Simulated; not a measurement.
# Lu2Te2O2, r2SCAN: a self-consistent calculation at fixed positions

Program: an electronic-structure code (development build), plane waves with its own PAW datasets. The cell is a known structure type with other elements put in, then strained and with its atoms displaced. It was generated, and needn't be a real material.

## Input

Lengths are in Å, energies in eV and positions fractional. Keys for the starting density, mixing and convergence are left out.

```yaml
crystal:
  lattice:
    - [3.877007, 0.042365, -0.073997]
    - [0.042365, 3.997896, 0.047165]
    - [-0.13531, 0.086247, 7.352694]
  atoms:
    - { symbol: Lu, position: [0.214534, 0.249959, 0.178416] }
    - { symbol: Lu, position: [0.728364, 0.75316, 0.820128] }
    - { symbol: Te, position: [0.264862, 0.259209, 0.648672] }
    - { symbol: Te, position: [0.7553, 0.739194, 0.373445] }
    - { symbol: O, position: [0.768309, 0.239875, 0.015296] }
    - { symbol: O, position: [0.248878, 0.800168, 0.015099] }
kpoints:
  mp_grid: { grid: [5, 5, 3], shift: [0.5, 0.5, 0.5] }
magnetization:
  spin_polarized: false
scf:
  occupations: { method: fermi_dirac }
  lower_state_search: "off"
hamiltonian:
  pseudopotentials: { kind: paw }
  xc: r2scan
basis:
  ecutwfc: 500
```

## Result

- Free energy: -44621.5470 eV per cell, -7436.9245 eV per atom (its zero depends on the PAW datasets)
- Energy extrapolated to zero smearing: -44621.4892 eV per cell
- Valence electrons: 94
- k-points at the start of the run: 38
- Spin: not polarised

Electrons near each atom are the smooth valence density's integral over a sphere (radii in Å: Lu 1.40, Te 1.40, O 0.95). The spheres may overlap, only waves up to 11 Å⁻¹ are summed, and the values aren't ionic charges.

| Atom | Electrons |
|---|---|
| Lu 1 | 23.00 |
| Lu 2 | 22.80 |
| Te 3 | 14.20 |
| Te 4 | 14.16 |
| O 5 | 5.69 |
| O 6 | 5.66 |

Long-wave Fourier components of the smooth valence density, as its integral over the cell times exp(-iG·r), in electrons:

| h k l | d, Å | Re | Im |
|---|---|---|---|
| 0 0 1 | 7.347 | 12.8 | 0.27 |
| 0 1 0 | 3.996 | 0.88 | -0.28 |
| 1 0 0 | 3.874 | 1.60 | 0.31 |
| 0 0 2 | 3.674 | -17.4 | -1.72 |
| 0 1 1 | 3.547 | -14.7 | -1.35 |
| 1 0 -1 | 3.482 | 18.6 | 5.89 |
| 0 1 -1 | 3.476 | 20.3 | -1.70 |
| 1 0 1 | 3.375 | -15.1 | -8.19 |
| 1 1 0 | 2.813 | -41.5 | -6.12 |
| 1 -1 0 | 2.751 | 40.9 | 4.36 |
| 0 1 2 | 2.738 | -40.5 | 1.79 |
| 1 0 -2 | 2.718 | 41.4 | 5.49 |
| 0 1 -2 | 2.673 | 43.0 | 2.10 |
| 1 1 -1 | 2.636 | 8.14 | -2.57 |

This state isn't known to be the ground state.
